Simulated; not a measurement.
# F6KTl2I, PBE: a self-consistent calculation at fixed positions

Program: an electronic-structure code (development build), plane waves with its own PAW datasets. The cell is a known structure type with other elements put in, at an estimated volume. It was generated, and needn't be a real material.

## Input

Lengths are in Å, energies in eV and positions fractional. Keys for the starting density, mixing and convergence are left out.

```yaml
crystal:
  lattice:
    - [0.0, 4.775237, 4.775237]
    - [4.775237, 0.0, 4.775237]
    - [4.775237, 4.775237, 0.0]
  atoms:
    - { symbol: F, position: [0.773, 0.227, 0.227] }
    - { symbol: F, position: [0.227, 0.773, 0.227] }
    - { symbol: F, position: [0.227, 0.773, 0.773] }
    - { symbol: F, position: [0.773, 0.227, 0.773] }
    - { symbol: F, position: [0.227, 0.227, 0.773] }
    - { symbol: F, position: [0.773, 0.773, 0.227] }
    - { symbol: K, position: [0.5, 0.5, 0.5] }
    - { symbol: Tl, position: [0.25, 0.25, 0.25] }
    - { symbol: Tl, position: [0.75, 0.75, 0.75] }
    - { symbol: I, position: [0.0, 0.0, 0.0] }
kpoints:
  mp_grid: { grid: [3, 3, 3], shift: [0.0, 0.0, 0.0] }
magnetization:
  spin_polarized: false
scf:
  occupations: { method: methfessel_paxton, width: 0.2529 }
  lower_state_search: "off"
hamiltonian:
  pseudopotentials: { kind: paw }
  xc: pbe
basis:
  ecutwfc: 420
```

## Result

- Free energy: -36787.1187 eV per cell, -3678.7119 eV per atom (its zero depends on the PAW datasets)
- Energy extrapolated to zero smearing: -36787.1036 eV per cell
- Valence electrons: 94
- k-points at the start of the run: 4
- Spin: not polarised

Electrons near each atom are the smooth valence density's integral over a sphere (radii in Å: F 0.96, K 1.40, Tl 1.40, I 1.40). The spheres may overlap, only waves up to 11 Å⁻¹ are summed, and the values aren't ionic charges.

| Atom | Electrons |
|---|---|
| F 1 | 6.65 |
| F 2 | 6.65 |
| F 3 | 6.65 |
| F 4 | 6.65 |
| F 5 | 6.65 |
| F 6 | 6.65 |
| K 7 | 7.87 |
| Tl 8 | 11.07 |
| Tl 9 | 11.07 |
| I 10 | 14.93 |

Long-wave Fourier components of the smooth valence density, as its integral over the cell times exp(-iG·r), in electrons:

| h k l | d, Å | Re | Im |
|---|---|---|---|
| 0 0 1 | 5.514 | 12.3 | 0.00 |
| 0 1 0 | 5.514 | 12.3 | 0.00 |
| 1 0 0 | 5.514 | 12.3 | 0.00 |
| 1 1 1 | 5.514 | 12.3 | 0.00 |
| 0 1 1 | 4.775 | 14.0 | 0.00 |
| 1 0 1 | 4.775 | 14.0 | 0.00 |
| 1 1 0 | 4.775 | 14.0 | 0.00 |
| 0 1 -1 | 3.377 | 21.1 | 0.00 |
| 1 0 -1 | 3.377 | 21.1 | 0.00 |
| 1 1 2 | 3.377 | 21.1 | 0.00 |
| 1 2 1 | 3.377 | 21.1 | 0.00 |
| 1 -1 0 | 3.377 | 21.1 | 0.00 |
| 2 1 1 | 3.377 | 21.1 | 0.00 |
| 0 1 2 | 2.880 | 3.26 | 0.00 |

This state isn't known to be the ground state.
